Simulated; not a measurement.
# K4Ge2P4, PBE: a self-consistent calculation at fixed positions

Program: an electronic-structure code (development build), plane waves with its own PAW datasets. The cell is a known structure type with other elements put in, then strained and with its atoms displaced. It was generated, and needn't be a real material.

## Input

Lengths are in Å, energies in eV and positions fractional. Keys for the starting density, mixing and convergence are left out.

```yaml
crystal:
  lattice:
    - [0.091131, -0.143088, 6.463099]
    - [6.550071, -3.415789, 3.400833]
    - [6.428875, 3.358926, -3.215843]
  atoms:
    - { symbol: K, position: [0.331757, 0.011978, 0.686349] }
    - { symbol: K, position: [0.698133, 0.968142, 0.321759] }
    - { symbol: K, position: [0.162271, 0.693087, 0.016376] }
    - { symbol: K, position: [0.805381, 0.33738, 0.966813] }
    - { symbol: Ge, position: [0.211428, 0.530738, 0.474841] }
    - { symbol: Ge, position: [0.754005, 0.500262, 0.495824] }
    - { symbol: P, position: [0.298482, 0.782473, 0.411705] }
    - { symbol: P, position: [0.661713, 0.216257, 0.594566] }
    - { symbol: P, position: [0.170553, 0.414264, 0.759636] }
    - { symbol: P, position: [0.818119, 0.560286, 0.234201] }
kpoints:
  mp_grid: { grid: [4, 3, 3], shift: [0.0, 0.0, 0.5] }
magnetization:
  spin_polarized: false
scf:
  occupations: { method: fermi_dirac }
  lower_state_search: "off"
hamiltonian:
  pseudopotentials: { kind: paw }
  xc: pbe
basis:
  ecutwfc: 420
```

## Result

- Free energy: -17767.0321 eV per cell, -1776.7032 eV per atom (its zero depends on the PAW datasets)
- Energy extrapolated to zero smearing: -17767.0310 eV per cell
- Valence electrons: 84
- k-points at the start of the run: 19
- Spin: not polarised

Electrons near each atom are the smooth valence density's integral over a sphere (radii in Å: K 1.40, Ge 1.40, P 1.39). The spheres may overlap, only waves up to 11 Å⁻¹ are summed, and the values aren't ionic charges.

| Atom | Electrons |
|---|---|
| K 1 | 7.85 |
| K 2 | 7.85 |
| K 3 | 7.84 |
| K 4 | 7.84 |
| Ge 5 | 13.27 |
| Ge 6 | 13.24 |
| P 7 | 4.51 |
| P 8 | 4.41 |
| P 9 | 4.61 |
| P 10 | 4.63 |

Long-wave Fourier components of the smooth valence density, as its integral over the cell times exp(-iG·r), in electrons:

| h k l | d, Å | Re | Im |
|---|---|---|---|
| 0 1 1 | 6.487 | 22.6 | 0.18 |
| 0 1 0 | 5.920 | -21.9 | 3.33 |
| 0 0 1 | 5.882 | -22.2 | -1.18 |
| 1 1 0 | 5.846 | 0.49 | 0.40 |
| 1 0 -1 | 5.716 | -3.19 | 1.90 |
| 1 1 -1 | 4.732 | -0.22 | -0.22 |
| 1 0 0 | 4.523 | 3.64 | 1.20 |
| 1 2 0 | 3.872 | -11.2 | 2.59 |
| 1 0 -2 | 3.776 | 11.2 | -1.43 |
| 1 1 1 | 3.736 | 13.9 | -1.06 |
| 1 -1 -1 | 3.686 | -8.08 | 0.17 |
| 1 2 1 | 3.641 | 0.27 | 0.56 |
| 0 2 1 | 3.635 | -29.5 | 2.46 |
| 0 1 2 | 3.609 | -30.4 | -1.21 |

This state isn't known to be the ground state.
